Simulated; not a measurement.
# CaOHI2, r2SCAN: a self-consistent calculation at fixed positions

Program: an electronic-structure code (development build), plane waves with its own PAW datasets. The system is an isolated atom, molecule or cluster in a periodic box.

## Input

Lengths are in Å, energies in eV and positions fractional. Keys for the starting density, mixing and convergence are left out.

```yaml
crystal:
  lattice:
    - [13.463204, 0.0, 0.0]
    - [0.0, 13.463204, 0.0]
    - [0.0, 0.0, 13.463204]
  atoms:
    - { symbol: Ca, position: [0.5, 0.5, 0.5] }
    - { symbol: O, position: [0.666517265, 0.5, 0.5] }
    - { symbol: H, position: [0.696970639, 0.5, 0.56536334] }
    - { symbol: I, position: [0.388314514, 0.693444936, 0.5] }
    - { symbol: I, position: [0.388314514, 0.306555064, 0.5] }
kpoints:
  mp_grid: { grid: [1, 1, 1], shift: [0.0, 0.0, 0.0] }
magnetization:
  spin_polarized: false
scf:
  occupations: { method: cold, width: 0.0243 }
  lower_state_search: "off"
hamiltonian:
  pseudopotentials: { kind: paw }
  xc: r2scan
total_charge: 1
basis:
  ecutwfc: 500
```

## Result

- Free energy: -17456.0650 eV per cell, -3491.2130 eV per atom (its zero depends on the PAW datasets)
- Energy extrapolated to zero smearing: -17456.0622 eV per cell
- Valence electrons: 50
- k-points at the start of the run: 1
- Spin: not polarised

Electrons near each atom are the smooth valence density's integral over a sphere (radii in Å: Ca 1.40, O 0.95, H 0.66, I 1.40). The spheres may overlap, only waves up to 11 Å⁻¹ are summed, and the values aren't ionic charges.

| Atom | Electrons |
|---|---|
| Ca 1 | 8.36 |
| O 2 | 5.69 |
| H 3 | 1.04 |
| I 4 | 14.93 |
| I 5 | 14.93 |

Long-wave Fourier components of the smooth valence density, as its integral over the cell times exp(-iG·r), in electrons:

| h k l | d, Å | Re | Im |
|---|---|---|---|
| 0 0 1 | 13.463 | -48.6 | 0.28 |
| 0 1 0 | 13.463 | -27.3 | 0.00 |
| 1 0 0 | 13.463 | -37.2 | -15.0 |
| 0 1 1 | 9.520 | 26.6 | -0.27 |
| 0 1 -1 | 9.520 | 26.6 | 0.27 |
| 1 0 1 | 9.520 | 36.0 | 14.4 |
| 1 0 -1 | 9.520 | 36.5 | 14.6 |
| 1 1 0 | 9.520 | 20.4 | 1.18 |
| 1 -1 0 | 9.520 | 20.4 | 1.18 |
| 1 1 1 | 7.773 | -19.7 | -1.02 |
| 1 1 -1 | 7.773 | -20.1 | -1.24 |
| 1 -1 1 | 7.773 | -19.7 | -1.02 |
| 1 -1 -1 | 7.773 | -20.1 | -1.24 |
| 0 0 2 | 6.732 | 44.7 | -0.48 |

This state isn't known to be the ground state.
